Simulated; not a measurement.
# Br6TeCs2, a composed functional: a self-consistent calculation at fixed positions

Program: an electronic-structure code (development build), plane waves with its own PAW datasets. The cell matches entry 7222860 of the Crystallography Open Database, at 1.001 times its volume per atom.

## Input

Lengths are in Å, energies in eV and positions fractional. Keys for the starting density, mixing and convergence are left out.

```yaml
crystal:
  lattice:
    - [0.0, 5.437796, 5.437796]
    - [5.437796, 0.0, 5.437796]
    - [5.437796, 5.437796, 0.0]
  atoms:
    - { symbol: Br, position: [0.7514, 0.2486, 0.2486] }
    - { symbol: Br, position: [0.2486, 0.7514, 0.2486] }
    - { symbol: Br, position: [0.2486, 0.7514, 0.7514] }
    - { symbol: Br, position: [0.7514, 0.2486, 0.7514] }
    - { symbol: Br, position: [0.2486, 0.2486, 0.7514] }
    - { symbol: Br, position: [0.7514, 0.7514, 0.2486] }
    - { symbol: Te, position: [0.0, 0.0, 0.0] }
    - { symbol: Cs, position: [0.25, 0.25, 0.25] }
    - { symbol: Cs, position: [0.75, 0.75, 0.75] }
kpoints:
  mp_grid: { grid: [3, 3, 3], shift: [0.0, 0.0, 0.0] }
magnetization:
  spin_polarized: false
scf:
  occupations: { method: methfessel_paxton, width: 0.1148 }
  lower_state_search: "off"
hamiltonian:
  pseudopotentials: { kind: paw }
  xc: { exchange: r2scan, correlation: pbesol }
basis:
  ecutwfc: 500
```

## Result

- Free energy: -35202.1100 eV per cell, -3911.3456 eV per atom (its zero depends on the PAW datasets)
- Energy extrapolated to zero smearing: -35202.1100 eV per cell
- Valence electrons: 76
- k-points at the start of the run: 4
- Spin: not polarised

Electrons near each atom are the smooth valence density's integral over a sphere (radii in Å: Br 1.40, Te 1.40, Cs 1.40). The spheres may overlap, only waves up to 11 Å⁻¹ are summed, and the values aren't ionic charges.

| Atom | Electrons |
|---|---|
| Br 1 | 6.10 |
| Br 2 | 6.10 |
| Br 3 | 6.10 |
| Br 4 | 6.10 |
| Br 5 | 6.10 |
| Br 6 | 6.10 |
| Te 7 | 13.77 |
| Cs 8 | 6.68 |
| Cs 9 | 6.68 |

Long-wave Fourier components of the smooth valence density, as its integral over the cell times exp(-iG·r), in electrons:

| h k l | d, Å | Re | Im |
|---|---|---|---|
| 0 0 1 | 6.279 | 13.9 | 0.00 |
| 0 1 0 | 6.279 | 13.9 | 0.00 |
| 1 0 0 | 6.279 | 13.9 | 0.00 |
| 1 1 1 | 6.279 | 13.9 | 0.00 |
| 0 1 1 | 5.438 | 11.4 | 0.00 |
| 1 0 1 | 5.438 | 11.4 | 0.00 |
| 1 1 0 | 5.438 | 11.4 | 0.00 |
| 1 1 2 | 3.845 | 11.5 | 0.00 |
| 1 -1 0 | 3.845 | 11.5 | 0.00 |
| 0 1 -1 | 3.845 | 11.5 | 0.00 |
| 1 0 -1 | 3.845 | 11.5 | 0.00 |
| 1 2 1 | 3.845 | 11.5 | 0.00 |
| 2 1 1 | 3.845 | 11.5 | 0.00 |
| 0 2 1 | 3.279 | 9.80 | 0.00 |

This state isn't known to be the ground state.
